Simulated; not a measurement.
# Ni3CeCd, r2SCAN +U with spin-orbit coupling: a self-consistent calculation at fixed positions

Program: an electronic-structure code (development build), plane waves with its own PAW datasets. The cell is a crystal's, with a point defect. It was generated, and needn't be a real material.

## Input

Lengths are in Å, energies in eV and positions fractional. Keys for the starting density, mixing and convergence are left out.

```yaml
crystal:
  lattice:
    - [0.028291, 3.558274, 3.519814]
    - [3.571916, 0.014179, 3.533926]
    - [3.620032, 3.620502, -0.033937]
  atoms:
    - { symbol: Ni, position: [0.60637, 0.627127, 0.62885] }
    - { symbol: Ni, position: [0.616981, 0.607748, 0.129123] }
    - { symbol: Ni, position: [0.619574, 0.078792, 0.650026] }
    - { symbol: Ce, position: [0.257651, 0.224295, 0.257205] }
    - { symbol: Cd, position: [0.980323, 0.033092, 0.979542] }
kpoints:
  mp_grid: { grid: [5, 5, 4], shift: [0.5, 0.0, 0.5] }
magnetization:
  noncollinear: true
  spin_orbit: true
scf:
  occupations: { method: fermi_dirac, width: 0.0211 }
hamiltonian:
  pseudopotentials: { kind: paw_fr }
  xc: r2scan
  hubbard:
    projectors: all-electron-ortho-atomic
    sites: [{ species: Ce, l: f, u_eff: 6.31 }]
basis:
  ecutwfc: 500
```

## Result

- Free energy: -32364.1764 eV per cell, -6472.8353 eV per atom (its zero depends on the PAW datasets)
- Energy extrapolated to zero smearing: -32364.1740 eV per cell
- Valence electrons: 86
- k-points at the start of the run: 50
- Spin: spinor wavefunctions, with every site's spin moment under 0.01 μB

Electrons near each atom are the smooth valence density's integral over a sphere (radii in Å: Ni 1.38, Ce 1.40, Cd 1.40). The spheres may overlap, only waves up to 11 Å⁻¹ are summed, and the values aren't ionic charges.

| Atom | Electrons |
|---|---|
| Ni 1 | 17.61 |
| Ni 2 | 17.60 |
| Ni 3 | 17.61 |
| Ce 4 | 9.25 |
| Cd 5 | 18.88 |

Eigenvalues of the Hubbard occupation matrices (spin and orbital together):

- Ce 4 4f: 0.01 0.01 0.02 0.02 0.02 0.02 0.02 0.02 0.02 0.02 0.02 0.02 0.21 0.21

Long-wave Fourier components of the smooth valence density, as its integral over the cell times exp(-iG·r), in electrons:

| h k l | d, Å | Re | Im |
|---|---|---|---|
| 0 0 1 | 4.177 | 6.45 | 7.65 |
| 1 1 1 | 4.124 | 7.16 | -5.57 |
| 0 1 0 | 4.103 | 7.46 | 3.36 |
| 1 0 0 | 4.081 | -19.3 | 25.5 |
| 1 0 1 | 3.581 | 7.95 | -10.2 |
| 0 1 1 | 3.581 | 5.46 | 12.6 |
| 1 1 0 | 3.544 | 8.32 | -17.0 |
| 1 1 2 | 2.560 | 2.52 | 0.21 |
| 0 1 -1 | 2.536 | 3.14 | -10.2 |
| 1 0 -1 | 2.526 | 26.8 | 3.07 |
| 1 2 1 | 2.512 | 3.15 | -4.52 |
| 1 -1 0 | 2.506 | 26.5 | 7.19 |
| 2 1 1 | 2.502 | 26.5 | 4.29 |
| 1 0 2 | 2.179 | 34.8 | 27.5 |

A later search on this cell and these settings reached a state 312 meV per atom lower, so the state above isn't the ground state. An open f shell has many self-consistent states, and a run often ends in a higher one.
